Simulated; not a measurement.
# FeCl2, PBE: a self-consistent calculation at fixed positions

Program: an electronic-structure code (development build), plane waves with its own PAW datasets. The cell is a known structure type with other elements put in, then strained and with its atoms displaced. It was generated, and needn't be a real material.

## Input

Lengths are in Å, energies in eV and positions fractional. Keys for the starting density, mixing and convergence are left out.

```yaml
crystal:
  lattice:
    - [3.665211, 0.022353, 0.005916]
    - [-1.81721, 1.071009, 5.540147]
    - [1.813247, -3.047556, -0.032909]
  atoms:
    - { symbol: Fe, position: [0.983114, 0.012941, 0.015084] }
    - { symbol: Cl, position: [0.297553, 0.761562, 0.221441] }
    - { symbol: Cl, position: [0.814312, 0.289576, 0.764178] }
kpoints:
  mp_grid: { grid: [6, 3, 6], shift: [0.0, 0.0, 0.5] }
magnetization:
  spin_polarized: false
scf:
  occupations: { method: fermi_dirac }
  lower_state_search: "off"
hamiltonian:
  pseudopotentials: { kind: paw }
  xc: pbe
basis:
  ecutwfc: 420
```

## Result

- Free energy: -6639.8675 eV per cell, -2213.2892 eV per atom (its zero depends on the PAW datasets)
- Energy extrapolated to zero smearing: -6639.8109 eV per cell
- Valence electrons: 30
- k-points at the start of the run: 54
- Spin: not polarised

Electrons near each atom are the smooth valence density's integral over a sphere (radii in Å: Fe 1.40, Cl 1.28). The spheres may overlap, only waves up to 11 Å⁻¹ are summed, and the values aren't ionic charges.

| Atom | Electrons |
|---|---|
| Fe 1 | 15.20 |
| Cl 2 | 6.16 |
| Cl 3 | 6.15 |

Long-wave Fourier components of the smooth valence density, as the integral over the cell of the density times exp(-iG·r), in electrons:

| h k l | d, Å | Re | Im |
|---|---|---|---|
| 0 1 0 | 5.530 | 13.2 | -1.02 |
| 1 0 0 | 3.114 | 11.9 | 1.12 |
| 1 -1 1 | 3.078 | 10.8 | 1.17 |
| 0 0 1 | 2.995 | 12.2 | -1.03 |
| 1 -1 0 | 2.940 | 4.44 | 3.43 |
| 1 0 1 | 2.917 | 4.96 | 2.16 |
| 0 1 -1 | 2.891 | 4.72 | 1.52 |
| 0 2 0 | 2.765 | 5.01 | 0.18 |
| 1 1 0 | 2.532 | 14.7 | -2.21 |
| 1 -2 1 | 2.508 | 15.1 | 1.84 |
| 0 1 1 | 2.435 | 14.4 | -2.28 |
| 0 2 -1 | 2.275 | 9.57 | -0.65 |
| 1 -2 0 | 2.272 | 9.54 | 2.52 |
| 1 1 1 | 2.265 | 10.4 | -1.09 |

This state isn't known to be the ground state. Spin polarisation was switched off, and a magnetic state may lie much lower.
